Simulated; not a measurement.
# In2Sb2, r2SCAN: a self-consistent calculation at fixed positions

Program: an electronic-structure code (development build), plane waves with its own PAW datasets. The cell is strained, with displaced atoms. It was generated, and needn't be a real material.

## Input

Lengths are in Å, energies in eV and positions fractional. Keys for the starting density, mixing and convergence are left out.

```yaml
crystal:
  lattice:
    - [-3.231727, 0.052134, 3.366845]
    - [3.211234, -0.182921, 3.346352]
    - [-0.235055, 6.507667, -0.130787]
  atoms:
    - { symbol: In, position: [0.983461, 0.067856, 0.977483] }
    - { symbol: In, position: [0.489779, 0.497285, 0.509625] }
    - { symbol: Sb, position: [0.018473, 0.46079, 0.249815] }
    - { symbol: Sb, position: [0.503479, 0.976286, 0.77472] }
kpoints:
  mp_grid: { grid: [4, 4, 3], shift: [0.5, 0.5, 0.5] }
magnetization:
  spin_polarized: false
scf:
  occupations: { method: fermi_dirac }
  lower_state_search: "off"
hamiltonian:
  pseudopotentials: { kind: paw }
  xc: r2scan
basis:
  ecutwfc: 500
```

## Result

- Free energy: -24221.6867 eV per cell, -6055.4217 eV per atom (its zero depends on the PAW datasets)
- Energy extrapolated to zero smearing: -24221.6864 eV per cell
- Valence electrons: 56
- k-points at the start of the run: 24
- Spin: not polarised

Electrons near each atom are the smooth valence density's integral over a sphere (radii in Å: In 1.40, Sb 1.40). The spheres may overlap, only waves up to 11 Å⁻¹ are summed, and the values aren't ionic charges.

| Atom | Electrons |
|---|---|
| In 1 | 11.63 |
| In 2 | 11.42 |
| Sb 3 | 13.24 |
| Sb 4 | 13.24 |

Long-wave Fourier components of the smooth valence density, as its integral over the cell times exp(-iG·r), in electrons:

| h k l | d, Å | Re | Im |
|---|---|---|---|
| 0 0 1 | 6.491 | 1.94 | 2.03 |
| 1 0 0 | 4.662 | -0.10 | -0.70 |
| 0 1 0 | 4.623 | -0.67 | -5.40 |
| 0 1 -1 | 3.916 | 22.6 | -24.8 |
| 1 0 1 | 3.832 | 14.7 | -18.9 |
| 1 0 -1 | 3.743 | 17.5 | 21.5 |
| 0 1 1 | 3.631 | 14.6 | 17.4 |
| 1 1 0 | 3.354 | -3.22 | -4.44 |
| 0 0 2 | 3.245 | -2.77 | 4.13 |
| 1 -1 0 | 3.215 | -3.17 | 9.32 |
| 1 1 -1 | 3.030 | -2.06 | -4.75 |
| 1 -1 1 | 2.968 | -1.35 | 4.65 |
| 1 1 1 | 2.933 | -1.54 | -1.57 |
| 1 -1 -1 | 2.801 | -3.37 | 2.48 |

This state isn't known to be the ground state.
